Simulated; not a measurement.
# CrS2Li, r2SCAN: a self-consistent calculation at fixed positions

Program: an electronic-structure code (development build), plane waves with its own PAW datasets. The cell matches entry 4344371 of the Crystallography Open Database, at 1.024 times its volume per atom.

## Input

Lengths are in Å, energies in eV and positions fractional. Keys for the starting density, mixing and convergence are left out.

```yaml
crystal:
  lattice:
    - [1.741448, 3.016273, 0.0]
    - [-1.741448, 3.016273, 0.0]
    - [0.0, 0.0, 6.066851]
  atoms:
    - { symbol: Cr, position: [0.0, 0.0, 0.0] }
    - { symbol: S, position: [0.3333, 0.3334, 0.2247] }
    - { symbol: S, position: [0.6667, 0.6666, 0.7753] }
    - { symbol: Li, position: [0.0, 0.0, 0.5] }
kpoints:
  mp_grid: { grid: [6, 6, 3], shift: [0.0, 0.0, 0.5] }
magnetization:
  spin_polarized: false
scf:
  occupations: { method: fermi_dirac, width: 0.0139 }
  lower_state_search: "off"
hamiltonian:
  pseudopotentials: { kind: paw }
  xc: r2scan
basis:
  ecutwfc: 500
```

## Result

- Free energy: -5402.5242 eV per cell, -1350.6311 eV per atom (its zero depends on the PAW datasets)
- Energy extrapolated to zero smearing: -5402.5196 eV per cell
- Valence electrons: 29
- k-points at the start of the run: 34
- Spin: not polarised

Electrons near each atom are the smooth valence density's integral over a sphere (radii in Å: Cr 1.40, S 1.32, Li 1.40). The spheres may overlap, only waves up to 11 Å⁻¹ are summed, and the values aren't ionic charges.

| Atom | Electrons |
|---|---|
| Cr 1 | 13.36 |
| S 2 | 5.43 |
| S 3 | 5.43 |
| Li 4 | 2.71 |

Long-wave Fourier components of the smooth valence density, as its integral over the cell times exp(-iG·r), in electrons:

| h k l | d, Å | Re | Im |
|---|---|---|---|
| 0 0 1 | 6.067 | 11.5 | 0.00 |
| 0 0 2 | 3.033 | 6.05 | 0.00 |
| 0 1 0 | 3.016 | 8.54 | 0.00 |
| 1 0 0 | 3.016 | 8.54 | 0.00 |
| 1 1 0 | 3.016 | 8.54 | 0.00 |
| 0 1 1 | 2.701 | 2.91 | 0.00 |
| 0 1 -1 | 2.701 | 10.3 | 0.00 |
| 1 0 1 | 2.701 | 2.91 | 0.00 |
| 1 0 -1 | 2.701 | 10.3 | 0.00 |
| 1 1 1 | 2.701 | 10.3 | 0.00 |
| 1 1 -1 | 2.701 | 2.91 | 0.00 |
| 0 1 2 | 2.139 | 9.00 | 0.00 |
| 0 1 -2 | 2.139 | 10.1 | 0.00 |
| 1 0 2 | 2.139 | 9.00 | 0.00 |

This state isn't known to be the ground state.
